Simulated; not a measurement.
# Ge2Rb2I6Yb4Os8Si8, PBEsol: a self-consistent calculation at fixed positions

Program: an electronic-structure code (development build), plane waves with its own PAW datasets. The cell is a stack of two films. It was generated, and needn't be a real material.

## Input

Lengths are in Å, energies in eV and positions fractional. Keys for the starting density, mixing and convergence are left out.

```yaml
crystal:
  lattice:
    - [5.892258, -0.054179, 0.087048]
    - [0.055111, -6.135816, 0.010411]
    - [0.342854, -0.040312, 23.489458]
  atoms:
    - { symbol: Ge, position: [0.864009, 0.557249, 0.205426] }
    - { symbol: Ge, position: [0.851939, 0.573122, 0.481336] }
    - { symbol: Rb, position: [0.372163, 0.04942, 0.069134] }
    - { symbol: Rb, position: [0.347869, 0.039728, 0.340853] }
    - { symbol: I, position: [0.849329, 0.066485, 0.202987] }
    - { symbol: I, position: [0.857422, 0.054628, 0.479728] }
    - { symbol: I, position: [0.379911, 0.546501, 0.205586] }
    - { symbol: I, position: [0.376867, 0.563091, 0.481227] }
    - { symbol: I, position: [0.861404, 0.549991, 0.06422] }
    - { symbol: I, position: [0.875886, 0.568238, 0.343047] }
    - { symbol: Yb, position: [0.615369, 0.183402, 0.613193] }
    - { symbol: Yb, position: [0.360863, 0.675872, 0.716022] }
    - { symbol: Yb, position: [0.076859, 0.198424, 0.817987] }
    - { symbol: Yb, position: [0.815591, 0.681898, 0.923772] }
    - { symbol: Os, position: [0.128809, 0.42294, 0.613528] }
    - { symbol: Os, position: [0.86115, 0.925184, 0.713165] }
    - { symbol: Os, position: [0.592062, 0.432877, 0.823437] }
    - { symbol: Os, position: [0.299146, 0.906371, 0.922723] }
    - { symbol: Os, position: [0.111602, 0.913901, 0.609836] }
    - { symbol: Os, position: [0.855622, 0.420282, 0.713737] }
    - { symbol: Os, position: [0.563412, 0.917826, 0.821266] }
    - { symbol: Os, position: [0.303498, 0.428971, 0.925461] }
    - { symbol: Si, position: [0.436747, 0.677262, 0.582391] }
    - { symbol: Si, position: [0.17137, 0.17653, 0.688195] }
    - { symbol: Si, position: [0.889445, 0.672158, 0.795012] }
    - { symbol: Si, position: [0.62039, 0.188649, 0.898679] }
    - { symbol: Si, position: [0.805325, 0.693823, 0.639031] }
    - { symbol: Si, position: [0.52336, 0.18293, 0.736356] }
    - { symbol: Si, position: [0.267599, 0.681909, 0.844771] }
    - { symbol: Si, position: [0.987272, 0.161107, 0.944581] }
kpoints:
  mp_grid: { grid: [3, 3, 1], shift: [0.0, 0.0, 0.0] }
magnetization:
  spin_polarized: false
scf:
  occupations: { method: fermi_dirac, width: 0.0599 }
  lower_state_search: "off"
hamiltonian:
  pseudopotentials: { kind: paw }
  xc: pbesol
basis:
  ecutwfc: 420
```

## Result

- Free energy: -209228.5783 eV per cell, -6974.2859 eV per atom (its zero depends on the PAW datasets)
- Energy extrapolated to zero smearing: -209228.3904 eV per cell
- Valence electrons: 404
- k-points at the start of the run: 5
- Spin: not polarised

Electrons near each atom are the smooth valence density's integral over a sphere (radii in Å: Ge 1.40, Rb 1.40, I 1.40, Yb 1.40, Os 1.40, Si 1.40). The spheres may overlap, only waves up to 11 Å⁻¹ are summed, and the values aren't ionic charges.

| Atom | Electrons |
|---|---|
| Ge 1 | 12.38 |
| Ge 2 | 12.44 |
| Rb 3 | 7.43 |
| Rb 4 | 7.41 |
| I 5 | 15.06 |
| I 6 | 15.04 |
| I 7 | 15.06 |
| I 8 | 15.11 |
| I 9 | 15.04 |
| I 10 | 15.05 |
| Yb 11 | 21.98 |
| Yb 12 | 22.00 |
| Yb 13 | 22.01 |
| Yb 14 | 21.96 |
| Os 15 | 14.80 |
| Os 16 | 14.99 |
| Os 17 | 15.01 |
| Os 18 | 14.82 |
| Os 19 | 14.80 |
| Os 20 | 14.96 |
| Os 21 | 14.94 |
| Os 22 | 14.73 |
| Si 23 | 3.49 |
| Si 24 | 4.00 |
| Si 25 | 3.85 |
| Si 26 | 3.83 |
| Si 27 | 3.96 |
| Si 28 | 3.65 |
| Si 29 | 4.06 |
| Si 30 | 3.38 |

Long-wave Fourier components of the smooth valence density, as its integral over the cell times exp(-iG·r), in electrons:

| h k l | d, Å | Re | Im |
|---|---|---|---|
| 0 0 1 | 23.482 | -3.39 | 106 |
| 0 0 2 | 11.741 | -36.1 | 1.10 |
| 0 0 3 | 7.827 | -26.6 | 34.7 |
| 0 1 0 | 6.135 | -41.5 | 17.8 |
| 0 1 1 | 5.940 | 4.81 | 28.3 |
| 0 1 -1 | 5.931 | -12.9 | -8.21 |
| 1 0 0 | 5.890 | 24.9 | 30.4 |
| 0 0 4 | 5.870 | -8.15 | 42.7 |
| 1 0 1 | 5.753 | 8.66 | -18.4 |
| 1 0 -1 | 5.674 | -24.2 | 6.79 |
| 0 1 2 | 5.444 | -15.5 | 4.29 |
| 0 1 -2 | 5.431 | 10.9 | 11.8 |
| 1 0 2 | 5.327 | 5.95 | -12.6 |
| 1 0 -2 | 5.204 | -1.09 | 2.58 |

This state isn't known to be the ground state.
